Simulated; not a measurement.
# Pt4P8, r2SCAN: a self-consistent calculation at fixed positions

Program: an electronic-structure code (development build), plane waves with its own PAW datasets. The cell is strained, with displaced atoms. It was generated, and needn't be a real material.

## Input

Lengths are in Å, energies in eV and positions fractional. Keys for the starting density, mixing and convergence are left out.

```yaml
crystal:
  lattice:
    - [5.85276, -0.080975, -0.141672]
    - [-0.080975, 5.636885, 0.14617]
    - [-0.141672, 0.14617, 5.51174]
  atoms:
    - { symbol: Pt, position: [0.98636, 0.002777, 0.984885] }
    - { symbol: Pt, position: [0.505637, 0.990831, 0.532805] }
    - { symbol: Pt, position: [0.510823, 0.51057, 0.014158] }
    - { symbol: Pt, position: [0.993935, 0.502832, 0.501366] }
    - { symbol: P, position: [0.399232, 0.378123, 0.392817] }
    - { symbol: P, position: [0.110374, 0.627736, 0.880756] }
    - { symbol: P, position: [0.899252, 0.097597, 0.651728] }
    - { symbol: P, position: [0.596773, 0.915704, 0.091338] }
    - { symbol: P, position: [0.579844, 0.631276, 0.622638] }
    - { symbol: P, position: [0.856936, 0.400548, 0.12931] }
    - { symbol: P, position: [0.094435, 0.921922, 0.387736] }
    - { symbol: P, position: [0.414822, 0.106404, 0.910651] }
kpoints:
  mp_grid: { grid: [3, 3, 3], shift: [0.5, 0.0, 0.0] }
magnetization:
  spin_polarized: false
scf:
  occupations: { method: fermi_dirac }
  lower_state_search: "off"
hamiltonian:
  pseudopotentials: { kind: paw }
  xc: r2scan
basis:
  ecutwfc: 500
```

## Result

- Free energy: -56223.3370 eV per cell, -4685.2781 eV per atom (its zero depends on the PAW datasets)
- Energy extrapolated to zero smearing: -56223.3275 eV per cell
- Valence electrons: 112
- k-points at the start of the run: 14
- Spin: not polarised

Electrons near each atom are the smooth valence density's integral over a sphere (radii in Å: Pt 1.40, P 1.39). The spheres may overlap, only waves up to 11 Å⁻¹ are summed, and the values aren't ionic charges.

| Atom | Electrons |
|---|---|
| Pt 1 | 17.81 |
| Pt 2 | 17.60 |
| Pt 3 | 17.66 |
| Pt 4 | 17.35 |
| P 5 | 5.00 |
| P 6 | 4.87 |
| P 7 | 5.95 |
| P 8 | 5.46 |
| P 9 | 5.36 |
| P 10 | 5.12 |
| P 11 | 4.94 |
| P 12 | 5.51 |

Long-wave Fourier components of the smooth valence density, as its integral over the cell times exp(-iG·r), in electrons:

| h k l | d, Å | Re | Im |
|---|---|---|---|
| 1 0 0 | 5.846 | -1.22 | 4.02 |
| 0 1 0 | 5.630 | 1.58 | 1.78 |
| 0 0 1 | 5.501 | 1.06 | 4.04 |
| 1 -1 0 | 4.109 | -0.10 | 1.45 |
| 1 0 -1 | 4.107 | -1.04 | 1.96 |
| 0 1 1 | 4.040 | -0.37 | 5.19 |
| 1 1 0 | 4.003 | 0.62 | -1.07 |
| 1 0 1 | 3.912 | -1.15 | 1.95 |
| 0 1 -1 | 3.837 | 2.24 | -5.65 |
| 1 -1 -1 | 3.412 | 40.7 | 2.48 |
| 1 1 1 | 3.241 | 38.2 | -1.76 |
| 1 1 -1 | 3.232 | 39.3 | 2.07 |
| 1 -1 1 | 3.184 | 35.3 | -2.06 |
| 2 0 0 | 2.923 | 46.0 | 0.54 |

This state isn't known to be the ground state.
